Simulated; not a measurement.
# Ru3S4, HSE06: a self-consistent calculation at fixed positions

Program: an electronic-structure code (development build), plane waves with its own PAW datasets. The cell is a known structure type with other elements put in, at an estimated volume. It was generated, and needn't be a real material.

## Input

Lengths are in Å, energies in eV and positions fractional. Keys for the starting density, mixing and convergence are left out.

```yaml
crystal:
  lattice:
    - [0.0, 3.468626, 0.0]
    - [2.80845, -1.734313, 5.16389]
    - [3.069753, 0.0, -5.16389]
  atoms:
    - { symbol: Ru, position: [0.5, 0.0, 0.5] }
    - { symbol: Ru, position: [0.76065, 0.5213, 0.7406] }
    - { symbol: Ru, position: [0.23935, 0.4787, 0.2594] }
    - { symbol: S, position: [0.62013, 0.24026, 0.28476] }
    - { symbol: S, position: [0.37987, 0.75974, 0.71524] }
    - { symbol: S, position: [0.13384, 0.26768, 0.79368] }
    - { symbol: S, position: [0.86616, 0.73232, 0.20632] }
kpoints:
  mp_grid: { grid: [3, 2, 2], shift: [0, 0, 0] }
magnetization:
  spin_polarized: false
scf:
  occupations: { method: fermi_dirac }
hamiltonian:
  pseudopotentials: { kind: paw }
  xc: hse06
basis:
  ecutwfc: 420
```

## Result

The hybrid ran on the mesh above. Its free energy and density were then corrected to a 6×4×4 mesh, by adding the change that a PBE run showed between the two meshes.

- Free energy: -21254.3652 eV per cell, -3036.3379 eV per atom (its zero depends on the PAW datasets)
- Valence electrons: 72
- k-points at the start of the run: 8
- Spin: not polarised

Electrons near each atom are the smooth valence density's integral over a sphere (radii in Å: Ru 1.40, S 1.32). The spheres may overlap, only waves up to 11 Å⁻¹ are summed, and the values aren't ionic charges.

| Atom | Electrons |
|---|---|
| Ru 1 | 15.55 |
| Ru 2 | 15.61 |
| Ru 3 | 15.61 |
| S 4 | 5.72 |
| S 5 | 5.72 |
| S 6 | 5.65 |
| S 7 | 5.65 |

Long-wave Fourier components of the smooth valence density, as its integral over the cell times exp(-iG·r), in electrons:

| h k l | d, Å | Re | Im |
|---|---|---|---|
| 0 0 1 | 5.164 | -14.3 | 0.00 |
| 0 1 -1 | 5.164 | -8.34 | 0.00 |
| 0 1 0 | 5.053 | -13.4 | 0.00 |
| 1 0 0 | 3.281 | -9.34 | 0.00 |
| 1 -1 0 | 3.281 | -9.34 | 0.00 |
| 1 0 -1 | 3.004 | 23.4 | 0.00 |
| 1 -1 1 | 3.004 | 23.4 | 0.00 |
| 0 1 -2 | 3.004 | 23.6 | 0.00 |
| 0 1 1 | 2.938 | -11.1 | 0.00 |
| 0 2 -1 | 2.938 | -14.2 | 0.00 |
| 1 0 1 | 2.582 | -1.73 | 0.00 |
| 1 -1 -1 | 2.582 | -1.73 | 0.00 |
| 1 1 -1 | 2.582 | -14.0 | 0.00 |
| 1 -2 1 | 2.582 | -14.0 | 0.00 |

This state isn't known to be the ground state.
